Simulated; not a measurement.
# LaB6, PBE: a self-consistent calculation at fixed positions

Program: an electronic-structure code (development build), plane waves with its own PAW datasets. The cell is disordered. It was generated, and needn't be a real material.

## Input

Lengths are in Å, energies in eV and positions fractional. Keys for the starting density, mixing and convergence are left out.

```yaml
crystal:
  lattice:
    - [4.930905, 0.053218, -0.065716]
    - [0.257864, 3.633969, 0.401362]
    - [-0.650137, 0.289753, 4.650614]
  atoms:
    - { symbol: La, position: [0.7847, 0.70349, 0.440917] }
    - { symbol: B, position: [0.371134, 0.264317, 0.348704] }
    - { symbol: B, position: [0.609426, 0.404964, 0.962654] }
    - { symbol: B, position: [0.368921, 0.826817, 0.742053] }
    - { symbol: B, position: [0.01599, 0.24249, 0.120924] }
    - { symbol: B, position: [0.273896, 0.340548, 0.7183] }
    - { symbol: B, position: [0.220965, 0.754961, 0.14939] }
kpoints:
  mp_grid: { grid: [4, 5, 4], shift: [0.0, 0.0, 0.0] }
magnetization:
  spin_polarized: false
scf:
  occupations: { method: fermi_dirac }
  lower_state_search: "off"
hamiltonian:
  pseudopotentials: { kind: paw }
  xc: pbe
basis:
  ecutwfc: 420
```

## Result

- Free energy: -7180.4487 eV per cell, -1025.7784 eV per atom (its zero depends on the PAW datasets)
- Energy extrapolated to zero smearing: -7180.4062 eV per cell
- Valence electrons: 29
- k-points at the start of the run: 42
- Spin: not polarised

Electrons near each atom are the smooth valence density's integral over a sphere (radii in Å: La 1.40, B 1.15). The spheres may overlap, only waves up to 11 Å⁻¹ are summed, and the values aren't ionic charges.

| Atom | Electrons |
|---|---|
| La 1 | 8.41 |
| B 2 | 2.78 |
| B 3 | 2.64 |
| B 4 | 2.75 |
| B 5 | 2.67 |
| B 6 | 2.84 |
| B 7 | 2.59 |

Long-wave Fourier components of the smooth valence density, as its integral over the cell times exp(-iG·r), in electrons:

| h k l | d, Å | Re | Im |
|---|---|---|---|
| 1 0 0 | 4.848 | -0.93 | 0.68 |
| 0 0 1 | 4.580 | -3.28 | -2.73 |
| 1 0 -1 | 3.645 | -2.26 | -1.13 |
| 0 1 0 | 3.598 | -3.11 | 2.49 |
| 0 1 1 | 3.104 | 0.92 | -3.69 |
| 1 0 1 | 3.083 | 1.69 | -5.01 |
| 1 1 0 | 3.048 | -3.00 | -0.93 |
| 1 -1 0 | 2.752 | 3.25 | -1.83 |
| 1 -1 -1 | 2.639 | -2.31 | 2.26 |
| 0 1 -1 | 2.616 | -0.08 | -2.70 |
| 1 1 1 | 2.590 | 5.15 | -0.45 |
| 1 1 -1 | 2.489 | 4.18 | -1.57 |
| 2 0 0 | 2.424 | -2.88 | 1.72 |
| 2 0 -1 | 2.307 | 2.42 | -2.32 |

This state isn't known to be the ground state.
